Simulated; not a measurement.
# TeNi3O6, PBE: a self-consistent calculation at fixed positions

Program: an electronic-structure code (development build), plane waves with its own PAW datasets. The cell is strained, with displaced atoms. It was generated, and needn't be a real material.

## Input

Lengths are in Å, energies in eV and positions fractional. Keys for the starting density, mixing and convergence are left out.

```yaml
crystal:
  lattice:
    - [2.321373, 4.381653, 0.065988]
    - [-2.72613, 4.615339, -0.146117]
    - [-2.400682, 1.574782, 4.587732]
  atoms:
    - { symbol: Te, position: [0.671469, 0.627722, 0.105613] }
    - { symbol: Ni, position: [0.545228, 0.974642, 0.528315] }
    - { symbol: Ni, position: [0.23306, 0.573773, 0.651506] }
    - { symbol: Ni, position: [0.031048, 0.961162, 0.020184] }
    - { symbol: O, position: [0.915075, 0.462815, 0.85106] }
    - { symbol: O, position: [0.581833, 0.05243, 0.859373] }
    - { symbol: O, position: [0.301244, 0.774115, 0.869955] }
    - { symbol: O, position: [0.434869, 0.759736, 0.357695] }
    - { symbol: O, position: [0.789071, 0.127505, 0.307723] }
    - { symbol: O, position: [0.089195, 0.487992, 0.34363] }
kpoints:
  mp_grid: { grid: [5, 5, 4], shift: [0.5, 0.5, 0.5] }
magnetization:
  spin_polarized: false
scf:
  occupations: { method: fermi_dirac, width: 0.0158 }
  lower_state_search: "off"
hamiltonian:
  pseudopotentials: { kind: paw }
  xc: pbe
basis:
  ecutwfc: 420
```

## Result

- Free energy: -27892.7703 eV per cell, -2789.2770 eV per atom (its zero depends on the PAW datasets)
- Energy extrapolated to zero smearing: -27892.7663 eV per cell
- Valence electrons: 106
- k-points at the start of the run: 50
- Spin: not polarised

Electrons near each atom are the smooth valence density's integral over a sphere (radii in Å: Te 1.40, Ni 1.38, O 0.95). The spheres may overlap, only waves up to 11 Å⁻¹ are summed, and the values aren't ionic charges.

| Atom | Electrons |
|---|---|
| Te 1 | 15.31 |
| Ni 2 | 17.78 |
| Ni 3 | 17.57 |
| Ni 4 | 18.43 |
| O 5 | 5.67 |
| O 6 | 5.77 |
| O 7 | 5.94 |
| O 8 | 5.75 |
| O 9 | 5.62 |
| O 10 | 5.58 |

Long-wave Fourier components of the smooth valence density, as its integral over the cell times exp(-iG·r), in electrons:

| h k l | d, Å | Re | Im |
|---|---|---|---|
| 0 0 1 | 4.695 | 2.56 | 4.80 |
| 1 1 0 | 4.288 | 0.98 | 4.06 |
| 0 1 1 | 4.239 | 1.84 | -0.56 |
| 1 0 0 | 4.115 | -4.18 | -3.28 |
| 0 1 0 | 3.974 | 7.63 | 23.9 |
| 1 1 1 | 3.762 | 6.48 | -19.8 |
| 1 0 -1 | 3.524 | 5.27 | 11.5 |
| 1 0 1 | 2.791 | 34.3 | 6.00 |
| 1 1 -1 | 2.786 | 33.1 | -12.9 |
| 0 1 2 | 2.685 | 35.0 | 14.1 |
| 1 2 1 | 2.677 | 32.3 | -4.27 |
| 1 -1 -1 | 2.510 | 31.9 | -6.22 |
| 0 1 -1 | 2.487 | 5.46 | 6.47 |
| 2 1 0 | 2.472 | 34.1 | -8.63 |

This state isn't known to be the ground state.
